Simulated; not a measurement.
# Ca6C3B2Br3, PBE: a self-consistent calculation at fixed positions

Program: an electronic-structure code (development build), plane waves with its own PAW datasets. The cell is a known structure type with other elements put in, at an estimated volume. It was generated, and needn't be a real material.

## Input

Lengths are in Å, energies in eV and positions fractional. Keys for the starting density, mixing and convergence are left out.

```yaml
crystal:
  lattice:
    - [8.279242, 0.0, 0.0]
    - [0.0, 3.685331, 0.0]
    - [-3.769038, 0.0, 9.085799]
  atoms:
    - { symbol: Ca, position: [0.37219, 0.5, 0.22227] }
    - { symbol: Ca, position: [0.62781, 0.5, 0.77773] }
    - { symbol: Ca, position: [0.28665, 0.0, 0.48357] }
    - { symbol: Ca, position: [0.71335, 0.0, 0.51643] }
    - { symbol: C, position: [0.5, 0.5, 0.5] }
    - { symbol: B, position: [0.0928, 0.0, 0.065] }
    - { symbol: B, position: [0.9072, 0.0, 0.935] }
    - { symbol: Br, position: [0.65045, 0.0, 0.18683] }
    - { symbol: Br, position: [0.34955, 0.0, 0.81317] }
    - { symbol: Br, position: [0.0, 0.5, 0.5] }
    - { symbol: Ca, position: [0.94329, 0.5, 0.16333] }
    - { symbol: Ca, position: [0.05671, 0.5, 0.83667] }
    - { symbol: C, position: [0.1673, 0.0, 0.2264] }
    - { symbol: C, position: [0.8327, 0.0, 0.7736] }
kpoints:
  mp_grid: { grid: [3, 5, 2], shift: [0.0, 0.5, 0.0] }
magnetization:
  spin_polarized: false
scf:
  occupations: { method: fermi_dirac }
  lower_state_search: "off"
hamiltonian:
  pseudopotentials: { kind: paw }
  xc: pbe
basis:
  ecutwfc: 420
```

## Result

- Free energy: -20323.8478 eV per cell, -1451.7034 eV per atom (its zero depends on the PAW datasets)
- Energy extrapolated to zero smearing: -20323.7268 eV per cell
- Valence electrons: 99
- k-points at the start of the run: 12
- Spin: not polarised

Electrons near each atom are the smooth valence density's integral over a sphere (radii in Å: Ca 1.40, C 1.06, B 1.15, Br 1.40). The spheres may overlap, only waves up to 11 Å⁻¹ are summed, and the values aren't ionic charges.

| Atom | Electrons |
|---|---|
| Ca 1 | 8.57 |
| Ca 2 | 8.57 |
| Ca 3 | 8.64 |
| Ca 4 | 8.64 |
| C 5 | 3.51 |
| B 6 | 3.51 |
| B 7 | 3.51 |
| Br 8 | 6.14 |
| Br 9 | 6.14 |
| Br 10 | 6.15 |
| Ca 11 | 8.57 |
| Ca 12 | 8.57 |
| C 13 | 3.94 |
| C 14 | 3.94 |

Long-wave Fourier components of the smooth valence density, as its integral over the cell times exp(-iG·r), in electrons:

| h k l | d, Å | Re | Im |
|---|---|---|---|
| 0 0 1 | 9.086 | -4.81 | 0.00 |
| 1 0 0 | 7.647 | 3.58 | 0.00 |
| 1 0 -1 | 7.416 | 17.9 | 0.00 |
| 1 0 1 | 4.985 | 2.17 | 0.00 |
| 1 0 -2 | 4.795 | -1.47 | 0.00 |
| 0 0 2 | 4.543 | -8.17 | 0.00 |
| 2 0 -1 | 4.136 | 2.83 | 0.00 |
| 2 0 0 | 3.824 | 0.69 | 0.00 |
| 2 0 -2 | 3.708 | -4.28 | 0.00 |
| 0 1 0 | 3.685 | -2.36 | 0.00 |
| 0 1 1 | 3.415 | -7.85 | 0.00 |
| 0 1 -1 | 3.415 | -7.85 | 0.00 |
| 1 0 2 | 3.378 | 7.55 | 0.00 |
| 1 1 0 | 3.320 | -4.93 | 0.00 |

This state isn't known to be the ground state.
